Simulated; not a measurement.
# Y2P4Cu2, PBE: a self-consistent calculation at fixed positions

Program: an electronic-structure code (development build), plane waves with its own PAW datasets. The cell is a known structure type with other elements put in, at an estimated volume. It was generated, and needn't be a real material.

## Input

Lengths are in Å, energies in eV and positions fractional. Keys for the starting density, mixing and convergence are left out.

```yaml
crystal:
  lattice:
    - [3.7650328, 0.0, 0.0]
    - [0.0, 3.7650328, 0.0]
    - [0.0, 0.0, 9.56849116]
  atoms:
    - { symbol: "Y", position: [0.25, 0.25, 0.23757] }
    - { symbol: "Y", position: [0.75, 0.75, 0.76243] }
    - { symbol: P, position: [0.75, 0.25, 0.0] }
    - { symbol: P, position: [0.25, 0.75, 0.0] }
    - { symbol: P, position: [0.75, 0.75, 0.33914] }
    - { symbol: P, position: [0.25, 0.25, 0.66086] }
    - { symbol: Cu, position: [0.75, 0.25, 0.5], spin: 1, spin_axis: [0.65116, -0.49452, -0.57571] }
    - { symbol: Cu, position: [0.25, 0.75, 0.5], spin: 1, spin_axis: [-0.59511, 0.26634, 0.75822] }
kpoints:
  mp_grid: { grid: [5, 5, 2], shift: [0.5, 0.5, 0.5] }
magnetization:
  noncollinear: true
  spin_orbit: false
scf:
  occupations: { method: fermi_dirac }
hamiltonian:
  pseudopotentials: { kind: paw }
  xc: pbe
basis:
  ecutwfc: 420
```

## Result

- Free energy: -23977.5005 eV per cell, -2997.1876 eV per atom (its zero depends on the PAW datasets)
- Energy extrapolated to zero smearing: -23977.4440 eV per cell
- Valence electrons: 80
- k-points at the start of the run: 6
- Spin: spinor wavefunctions, with every site's spin moment under 0.01 μB

Electrons near each atom are the smooth valence density's integral over a sphere (radii in Å: Y 1.40, P 1.39, Cu 1.40). The spheres may overlap, only waves up to 11 Å⁻¹ are summed, and the values aren't ionic charges.

| Atom | Electrons |
|---|---|
| Y 1 | 9.02 |
| Y 2 | 9.02 |
| P 3 | 4.45 |
| P 4 | 4.45 |
| P 5 | 4.75 |
| P 6 | 4.75 |
| Cu 7 | 18.85 |
| Cu 8 | 18.85 |

Long-wave Fourier components of the smooth valence density, as its integral over the cell times exp(-iG·r), in electrons:

| h k l | d, Å | Re | Im |
|---|---|---|---|
| 0 0 1 | 9.569 | -31.0 | 0.00 |
| 0 0 2 | 4.784 | 22.0 | 0.00 |
| 0 1 1 | 3.504 | -8.21 | 0.00 |
| 0 1 -1 | 3.504 | 8.21 | 0.00 |
| 1 0 1 | 3.504 | -8.21 | 0.00 |
| 1 0 -1 | 3.504 | 8.21 | 0.00 |
| 0 0 3 | 3.189 | -24.6 | 0.00 |
| 0 1 2 | 2.959 | -4.73 | 0.00 |
| 0 1 -2 | 2.959 | 4.73 | 0.00 |
| 1 0 2 | 2.959 | -4.73 | 0.00 |
| 1 0 -2 | 2.959 | 4.73 | 0.00 |
| 1 1 0 | 2.662 | 18.4 | 0.00 |
| 1 -1 0 | 2.662 | -18.4 | 0.00 |
| 1 1 1 | 2.565 | -24.0 | 0.00 |

This state isn't known to be the ground state.
